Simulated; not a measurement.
# SiCl5, PBEsol: a self-consistent calculation at fixed positions

Program: an electronic-structure code (development build), plane waves with its own PAW datasets. The system is an isolated atom, molecule or cluster in a periodic box.

## Input

Lengths are in Å, energies in eV and positions fractional. Keys for the starting density, mixing and convergence are left out.

```yaml
crystal:
  lattice:
    - [14.485749, 0.0, 0.0]
    - [0.0, 15.303633, 0.0]
    - [0.0, 0.0, 14.811315]
  atoms:
    - { symbol: Si, position: [0.469318421, 0.499055708, 0.504827334] }
    - { symbol: Cl, position: [0.409602482, 0.498022151, 0.373948666] }
    - { symbol: Cl, position: [0.617646859, 0.487159904, 0.516880012] }
    - { symbol: Cl, position: [0.382353141, 0.519088875, 0.626051334] }
    - { symbol: Cl, position: [0.452657069, 0.361918736, 0.509261159] }
    - { symbol: Cl, position: [0.485312141, 0.638081264, 0.494474722] }
kpoints:
  mp_grid: { grid: [1, 1, 1], shift: [0.0, 0.0, 0.0] }
magnetization:
  spin_polarized: true
scf:
  occupations: { method: methfessel_paxton, width: 0.0139 }
hamiltonian:
  pseudopotentials: { kind: paw }
  xc: pbesol
basis:
  ecutwfc: 420
```

## Result

- Free energy: -5929.7514 eV per cell, -988.2919 eV per atom (its zero depends on the PAW datasets)
- Energy extrapolated to zero smearing: -5929.7505 eV per cell
- Valence electrons: 39
- k-points at the start of the run: 1
- Spin: collinear
- Total spin moment of the cell: about 1.0 μB

Electrons near each atom are the smooth valence density's integral over a sphere (radii in Å: Si 1.40, Cl 1.28). The spheres may overlap, only waves up to 11 Å⁻¹ are summed, and the values aren't ionic charges. The spin moments are the program's own, from other spheres that don't overlap.

| Atom | Electrons | Spin moment, μB |
|---|---|---|
| Si 1 | 4.10 | -0.01 |
| Cl 2 | 6.18 | 0.14 |
| Cl 3 | 6.17 | 0.11 |
| Cl 4 | 6.14 | 0.11 |
| Cl 5 | 6.20 | 0.14 |
| Cl 6 | 6.17 | 0.18 |

Long-wave Fourier components of the smooth valence density, as its integral over the cell times exp(-iG·r), in electrons:

| h k l | d, Å | Re | Im |
|---|---|---|---|
| 0 1 0 | 15.304 | -32.9 | 0.16 |
| 0 0 1 | 14.811 | -33.6 | 1.02 |
| 1 0 0 | 14.486 | -32.7 | -6.97 |
| 0 1 1 | 10.643 | 27.8 | -0.85 |
| 0 1 -1 | 10.643 | 28.0 | 0.94 |
| 1 1 0 | 10.520 | 26.9 | 5.54 |
| 1 -1 0 | 10.520 | 27.2 | 6.14 |
| 1 0 1 | 10.356 | 28.7 | 4.11 |
| 1 0 -1 | 10.356 | 28.1 | 4.70 |
| 1 1 1 | 8.577 | -23.1 | -2.70 |
| 1 1 -1 | 8.577 | -22.5 | -3.78 |
| 1 -1 1 | 8.577 | -23.6 | -3.66 |
| 1 -1 -1 | 8.577 | -23.2 | -3.42 |
| 0 2 0 | 7.652 | 19.6 | -0.29 |

This state isn't known to be the ground state.
